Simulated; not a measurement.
# FeO2, r2SCAN0: a self-consistent calculation at fixed positions

Program: an electronic-structure code (development build), plane waves with its own PAW datasets. The system is an isolated atom, molecule or cluster in a periodic box.

## Input

Lengths are in Å, energies in eV and positions fractional. Keys for the starting density, mixing and convergence are left out.

```yaml
crystal:
  lattice:
    - [10.828339, 0.0, 0.0]
    - [0.0, 10.828339, 0.0]
    - [0.0, 0.0, 10.828339]
  atoms:
    - { symbol: Fe, position: [0.5, 0.5, 0.5] }
    - { symbol: O, position: [0.5, 0.5, 0.327489764] }
    - { symbol: O, position: [0.324923856, 0.5, 0.543812123] }
kpoints:
  mp_grid: { grid: [1, 1, 1], shift: [0, 0, 0] }
magnetization:
  spin_polarized: false
scf:
  occupations: { method: fermi_dirac }
hamiltonian:
  pseudopotentials: { kind: paw }
  xc: r2scan0
basis:
  ecutwfc: 500
```

## Result

- Free energy: -5607.3266 eV per cell, -1869.1089 eV per atom (its zero depends on the PAW datasets)
- Valence electrons: 28
- k-points at the start of the run: 1
- Spin: not polarised

Electrons near each atom are the smooth valence density's integral over a sphere (radii in Å: Fe 1.40, O 0.95). The spheres may overlap, only waves up to 11 Å⁻¹ are summed, and the values aren't ionic charges.

| Atom | Electrons |
|---|---|
| Fe 1 | 15.24 |
| O 2 | 5.35 |
| O 3 | 5.31 |

Long-wave Fourier components of the smooth valence density, as its integral over the cell times exp(-iG·r), in electrons:

| h k l | d, Å | Re | Im |
|---|---|---|---|
| 0 0 1 | 10.828 | -23.7 | -3.87 |
| 0 1 0 | 10.828 | -27.2 | 0.00 |
| 1 0 0 | 10.828 | -23.8 | -5.62 |
| 0 1 1 | 7.657 | 23.0 | 3.75 |
| 0 1 -1 | 7.657 | 23.0 | -3.75 |
| 1 0 1 | 7.657 | 21.4 | 9.86 |
| 1 0 -1 | 7.657 | 18.4 | 0.61 |
| 1 1 0 | 7.657 | 23.1 | 5.44 |
| 1 -1 0 | 7.657 | 23.1 | 5.44 |
| 1 1 1 | 6.252 | -20.8 | -9.55 |
| 1 1 -1 | 6.252 | -17.9 | -0.59 |
| 1 -1 1 | 6.252 | -20.8 | -9.55 |
| 1 -1 -1 | 6.252 | -17.9 | -0.59 |
| 0 0 2 | 5.414 | 15.4 | 1.90 |

This state isn't known to be the ground state.
